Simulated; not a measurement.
# Sr2Cu3S2O2, PBE +U: a self-consistent calculation at fixed positions

Program: an electronic-structure code (development build), plane waves with its own PAW datasets. The cell is strained, with displaced atoms. It was generated, and needn't be a real material.

## Input

Lengths are in Å, energies in eV and positions fractional. Keys for the starting density, mixing and convergence are left out.

```yaml
crystal:
  lattice:
    - [-1.3e-05, 3.933687, -0.000388]
    - [3.933777, -1.3e-05, -0.000173]
    - [1.967285, 1.967739, -9.140607]
  symmetry: { detect: false, time_reversal: true }
  atoms:
    - { symbol: Sr, position: [0.595954, 0.610694, 0.803193] }
    - { symbol: Sr, position: [0.385373, 0.398254, 0.194755] }
    - { symbol: Cu, position: [0.014582, 0.012922, 0.997176], spin: 1.0 }
    - { symbol: S, position: [0.188738, 0.197685, 0.6487] }
    - { symbol: S, position: [0.833647, 0.846966, 0.339084] }
    - { symbol: Cu, position: [0.258199, 0.73379, 0.494473], spin: 1.0 }
    - { symbol: Cu, position: [0.744896, 0.239467, 0.498011], spin: 1.0 }
    - { symbol: O, position: [0.984135, 0.502672, 0.995556] }
    - { symbol: O, position: [0.490779, 0.020248, 0.001649] }
kpoints:
  mp_grid: { grid: [5, 5, 2], shift: [0.5, 0.5, 0.0] }
magnetization:
  spin_polarized: true
scf:
  occupations: { method: fermi_dirac }
  lower_state_search: "off"
hamiltonian:
  pseudopotentials: { kind: paw }
  xc: pbe
  hubbard:
    projectors: atomic
    sites:
      - { l: d, u_eff: 6.29, site: 2 }
      - { l: d, u_eff: 6.29, site: 5 }
      - { l: d, u_eff: 6.29, site: 6 }
    double_counting: amf
basis:
  ecutwfc: 420
```

## Result

- Free energy: -29910.0175 eV per cell, -3323.3353 eV per atom (its zero depends on the PAW datasets)
- Energy extrapolated to zero smearing: -29910.0125 eV per cell
- Valence electrons: 101
- k-points at the start of the run: 26
- Spin: collinear
- Total spin moment of the cell: about 0.9 μB

Electrons near each atom are the smooth valence density's integral over a sphere (radii in Å: Sr 1.40, Cu 1.40, S 1.32, O 0.95). The spheres may overlap, only waves up to 11 Å⁻¹ are summed, and the values aren't ionic charges. The spin moments are the program's own, from other spheres that don't overlap.

| Atom | Electrons | Spin moment, μB |
|---|---|---|
| Sr 1 | 8.08 | 0.00 |
| Sr 2 | 8.08 | 0.00 |
| Cu 3 | 18.95 | 0.76 |
| S 4 | 5.47 | 0.00 |
| S 5 | 5.46 | 0.00 |
| Cu 6 | 18.64 | 0.00 |
| Cu 7 | 18.64 | 0.00 |
| O 8 | 5.69 | 0.08 |
| O 9 | 5.70 | 0.07 |

Long-wave Fourier components of the smooth valence density, as its integral over the cell times exp(-iG·r), in electrons:

| h k l | d, Å | Re | Im |
|---|---|---|---|
| 0 0 1 | 9.140 | -6.84 | -0.65 |
| 0 0 2 | 4.570 | 47.2 | 1.98 |
| 1 0 1 | 3.846 | 10.3 | -1.53 |
| 0 1 1 | 3.846 | 10.1 | -1.82 |
| 0 1 0 | 3.846 | 9.03 | -2.11 |
| 1 0 0 | 3.845 | 8.17 | -2.02 |
| 1 0 2 | 3.305 | 10.5 | -0.15 |
| 0 1 2 | 3.305 | 9.83 | -1.38 |
| 0 1 -1 | 3.305 | 12.4 | -0.83 |
| 1 0 -1 | 3.305 | 13.7 | -0.84 |
| 0 0 3 | 3.047 | -8.43 | -0.59 |
| 1 -1 0 | 2.782 | -9.57 | 2.25 |
| 1 1 1 | 2.782 | -9.92 | -5.57 |
| 1 0 3 | 2.678 | 24.3 | 0.89 |

This state isn't known to be the ground state.
